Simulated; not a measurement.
# Ag6P2S8, r2SCAN: a self-consistent calculation at fixed positions

Program: an electronic-structure code (development build), plane waves with its own PAW datasets. The cell is a known structure type with other elements put in, then strained and with its atoms displaced. It was generated, and needn't be a real material.

## Input

Lengths are in Å, energies in eV and positions fractional. Keys for the starting density, mixing and convergence are left out.

```yaml
crystal:
  lattice:
    - [7.568376, 0.17234, 0.008953]
    - [0.149144, 6.573349, -0.172435]
    - [0.007422, -0.165187, 6.162941]
  atoms:
    - { symbol: Ag, position: [0.990517, 0.176831, 0.530184] }
    - { symbol: Ag, position: [0.494975, 0.820011, 0.995054] }
    - { symbol: Ag, position: [0.25732, 0.332589, 0.010747] }
    - { symbol: Ag, position: [0.238273, 0.66399, 0.482297] }
    - { symbol: Ag, position: [0.741806, 0.355516, 0.993309] }
    - { symbol: Ag, position: [0.756912, 0.677988, 0.517921] }
    - { symbol: P, position: [0.002657, 0.833002, 0.004862] }
    - { symbol: P, position: [0.50437, 0.150756, 0.503488] }
    - { symbol: S, position: [0.989423, 0.83227, 0.370107] }
    - { symbol: S, position: [0.512533, 0.147177, 0.887577] }
    - { symbol: S, position: [0.012342, 0.167645, 0.882267] }
    - { symbol: S, position: [0.495217, 0.827949, 0.383171] }
    - { symbol: S, position: [0.250526, 0.323499, 0.382769] }
    - { symbol: S, position: [0.251761, 0.672751, 0.885237] }
    - { symbol: S, position: [0.757508, 0.337457, 0.375106] }
    - { symbol: S, position: [0.750162, 0.667251, 0.879009] }
kpoints:
  mp_grid: { grid: [3, 3, 3], shift: [0.0, 0.5, 0.5] }
magnetization:
  spin_polarized: false
scf:
  occupations: { method: fermi_dirac }
  lower_state_search: "off"
hamiltonian:
  pseudopotentials: { kind: paw }
  xc: r2scan
basis:
  ecutwfc: 500
```

## Result

- Free energy: -54385.5349 eV per cell, -3399.0959 eV per atom (its zero depends on the PAW datasets)
- Energy extrapolated to zero smearing: -54385.4722 eV per cell
- Valence electrons: 172
- k-points at the start of the run: 14
- Spin: not polarised

Electrons near each atom are the smooth valence density's integral over a sphere (radii in Å: Ag 1.40, P 1.39, S 1.32). The spheres may overlap, only waves up to 11 Å⁻¹ are summed, and the values aren't ionic charges.

| Atom | Electrons |
|---|---|
| Ag 1 | 18.53 |
| Ag 2 | 18.61 |
| Ag 3 | 18.45 |
| Ag 4 | 18.44 |
| Ag 5 | 18.49 |
| Ag 6 | 18.55 |
| P 7 | 4.50 |
| P 8 | 4.38 |
| S 9 | 5.63 |
| S 10 | 5.56 |
| S 11 | 5.62 |
| S 12 | 5.58 |
| S 13 | 5.55 |
| S 14 | 5.61 |
| S 15 | 5.52 |
| S 16 | 5.76 |

Long-wave Fourier components of the smooth valence density, as the integral over the cell of the density times exp(-iG·r), in electrons:

| h k l | d, Å | Re | Im |
|---|---|---|---|
| 1 0 0 | 7.562 | 0.51 | 0.77 |
| 0 1 0 | 6.561 | -15.7 | 2.48 |
| 0 0 1 | 6.157 | 0.92 | 2.78 |
| 1 1 0 | 5.072 | -1.33 | -22.1 |
| 1 -1 0 | 4.848 | 0.33 | 20.3 |
| 1 0 1 | 4.784 | -33.9 | 0.35 |
| 1 0 -1 | 4.765 | -23.3 | -3.62 |
| 0 1 -1 | 4.613 | -4.12 | -22.1 |
| 0 1 1 | 4.375 | -0.80 | -17.8 |
| 1 1 -1 | 3.990 | -14.7 | -3.08 |
| 1 -1 1 | 3.889 | -9.03 | -1.06 |
| 1 1 1 | 3.843 | -3.46 | -4.50 |
| 2 0 0 | 3.781 | -24.3 | 1.42 |
| 1 -1 -1 | 3.733 | -6.93 | -4.93 |

This state isn't known to be the ground state.
